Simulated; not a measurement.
# Ca2F4P4, r2SCAN: a self-consistent calculation at fixed positions

Program: an electronic-structure code (development build), plane waves with its own PAW datasets. The cell is a known structure type with other elements put in, then strained and with its atoms displaced. It was generated, and needn't be a real material.

## Input

Lengths are in Å, energies in eV and positions fractional. Keys for the starting density, mixing and convergence are left out.

```yaml
crystal:
  lattice:
    - [3.464606, 0.001025, -0.023524]
    - [-1.731415, 3.006052, 0.023531]
    - [-0.101377, 0.058564, 14.979358]
  atoms:
    - { symbol: Ca, position: [0.936203, 0.936655, 0.996273] }
    - { symbol: Ca, position: [0.969321, 0.018893, 0.500109] }
    - { symbol: F, position: [0.6559, 0.271039, 0.191461] }
    - { symbol: F, position: [0.352297, 0.683948, 0.667634] }
    - { symbol: F, position: [0.670185, 0.346086, 0.325961] }
    - { symbol: F, position: [0.348859, 0.632659, 0.832064] }
    - { symbol: P, position: [0.306681, 0.648039, 0.117668] }
    - { symbol: P, position: [0.684691, 0.337263, 0.606997] }
    - { symbol: P, position: [0.304623, 0.665474, 0.396279] }
    - { symbol: P, position: [0.632129, 0.353262, 0.887231] }
kpoints:
  mp_grid: { grid: [6, 6, 2], shift: [0.0, 0.0, 0.0] }
magnetization:
  spin_polarized: false
scf:
  occupations: { method: fermi_dirac, width: 0.0156 }
  lower_state_search: "off"
hamiltonian:
  pseudopotentials: { kind: paw }
  xc: r2scan
basis:
  ecutwfc: 500
```

## Result

- Free energy: -9904.0762 eV per cell, -990.4076 eV per atom (its zero depends on the PAW datasets)
- Energy extrapolated to zero smearing: -9904.0729 eV per cell
- Valence electrons: 68
- k-points at the start of the run: 40
- Spin: not polarised

Electrons near each atom are the smooth valence density's integral over a sphere (radii in Å: Ca 1.40, F 0.96, P 1.39). The spheres may overlap, only waves up to 11 Å⁻¹ are summed, and the values aren't ionic charges.

| Atom | Electrons |
|---|---|
| Ca 1 | 8.97 |
| Ca 2 | 9.16 |
| F 3 | 6.60 |
| F 4 | 6.62 |
| F 5 | 6.61 |
| F 6 | 6.67 |
| P 7 | 4.11 |
| P 8 | 4.31 |
| P 9 | 4.27 |
| P 10 | 4.61 |

Long-wave Fourier components of the smooth valence density, as its integral over the cell times exp(-iG·r), in electrons:

| h k l | d, Å | Re | Im |
|---|---|---|---|
| 0 0 1 | 14.978 | -1.09 | -0.39 |
| 0 0 2 | 7.489 | 5.01 | 1.30 |
| 0 0 3 | 4.993 | -0.56 | 4.15 |
| 0 0 4 | 3.744 | -2.44 | 1.41 |
| 0 1 0 | 3.006 | -2.52 | 0.61 |
| 1 0 0 | 3.003 | -4.18 | 3.48 |
| 1 -1 0 | 3.001 | -2.46 | 2.78 |
| 0 0 5 | 2.996 | 1.70 | -3.03 |
| 0 1 1 | 2.952 | -13.4 | 0.93 |
| 1 -1 -1 | 2.951 | 14.1 | -3.92 |
| 1 0 -1 | 2.949 | -12.7 | 1.03 |
| 0 1 -1 | 2.943 | 13.2 | 4.02 |
| 1 0 1 | 2.940 | 11.7 | -0.27 |
| 1 -1 1 | 2.934 | -11.3 | 2.22 |

This state isn't known to be the ground state.
